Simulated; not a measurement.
# O8Re2Bi2, LDA: a self-consistent calculation at fixed positions

Program: an electronic-structure code (development build), plane waves with its own PAW datasets. The cell is strained, with displaced atoms. It was generated, and needn't be a real material.

## Input

Lengths are in Å, energies in eV and positions fractional. Keys for the starting density, mixing and convergence are left out.

```yaml
crystal:
  lattice:
    - [3.754281, -0.032589, -0.003799]
    - [1.940442, -7.628222, 0.044466]
    - [0.005477, 0.034409, -5.688649]
  atoms:
    - { symbol: O, position: [0.178386, 0.627305, 0.51599] }
    - { symbol: O, position: [0.813893, 0.375491, 0.017445] }
    - { symbol: O, position: [0.812796, 0.377304, 0.480315] }
    - { symbol: O, position: [0.19089, 0.620821, 0.981264] }
    - { symbol: Re, position: [0.082499, 0.8344, 0.750098] }
    - { symbol: Re, position: [0.924914, 0.171233, 0.246167] }
    - { symbol: Bi, position: [0.31734, 0.376346, 0.746972] }
    - { symbol: Bi, position: [0.68635, 0.62097, 0.250056] }
    - { symbol: O, position: [0.587929, 0.816583, 0.74442] }
    - { symbol: O, position: [0.406245, 0.184054, 0.256072] }
    - { symbol: O, position: [0.999337, 0.002224, 0.999942] }
    - { symbol: O, position: [0.010927, 0.999682, 0.49651] }
kpoints:
  mp_grid: { grid: [5, 3, 3], shift: [0.5, 0.5, 0.0] }
magnetization:
  spin_polarized: false
scf:
  occupations: { method: fermi_dirac }
  lower_state_search: "off"
hamiltonian:
  pseudopotentials: { kind: paw }
  xc: lda
basis:
  ecutwfc: 420
```

## Result

- Free energy: -49826.9025 eV per cell, -4152.2419 eV per atom (its zero depends on the PAW datasets)
- Energy extrapolated to zero smearing: -49826.8415 eV per cell
- Valence electrons: 108
- k-points at the start of the run: 23
- Spin: not polarised

Electrons near each atom are the smooth valence density's integral over a sphere (radii in Å: O 0.95, Re 1.40, Bi 1.40). The spheres may overlap, only waves up to 11 Å⁻¹ are summed, and the values aren't ionic charges.

| Atom | Electrons |
|---|---|
| O 1 | 5.66 |
| O 2 | 5.67 |
| O 3 | 5.67 |
| O 4 | 5.65 |
| Re 5 | 14.51 |
| Re 6 | 14.59 |
| Bi 7 | 12.64 |
| Bi 8 | 12.66 |
| O 9 | 5.78 |
| O 10 | 5.79 |
| O 11 | 5.74 |
| O 12 | 5.70 |

Long-wave Fourier components of the smooth valence density, as its integral over the cell times exp(-iG·r), in electrons:

| h k l | d, Å | Re | Im |
|---|---|---|---|
| 0 1 0 | 7.611 | -6.11 | -0.43 |
| 0 0 1 | 5.688 | -0.36 | -0.21 |
| 0 1 -1 | 4.583 | 15.6 | -0.80 |
| 0 1 1 | 4.530 | -15.5 | 0.07 |
| 0 2 0 | 3.805 | -6.01 | 0.27 |
| 1 1 0 | 3.659 | 18.5 | -1.13 |
| 1 0 0 | 3.630 | 18.6 | -0.72 |
| 0 2 -1 | 3.181 | 36.2 | -0.60 |
| 0 2 1 | 3.145 | -35.1 | -0.27 |
| 1 1 -1 | 3.079 | 21.5 | -0.43 |
| 1 1 1 | 3.076 | -20.1 | 0.28 |
| 1 0 1 | 3.067 | 19.7 | -0.13 |
| 1 0 -1 | 3.053 | -19.2 | 0.97 |
| 1 2 0 | 3.043 | 7.47 | -0.31 |

This state isn't known to be the ground state.
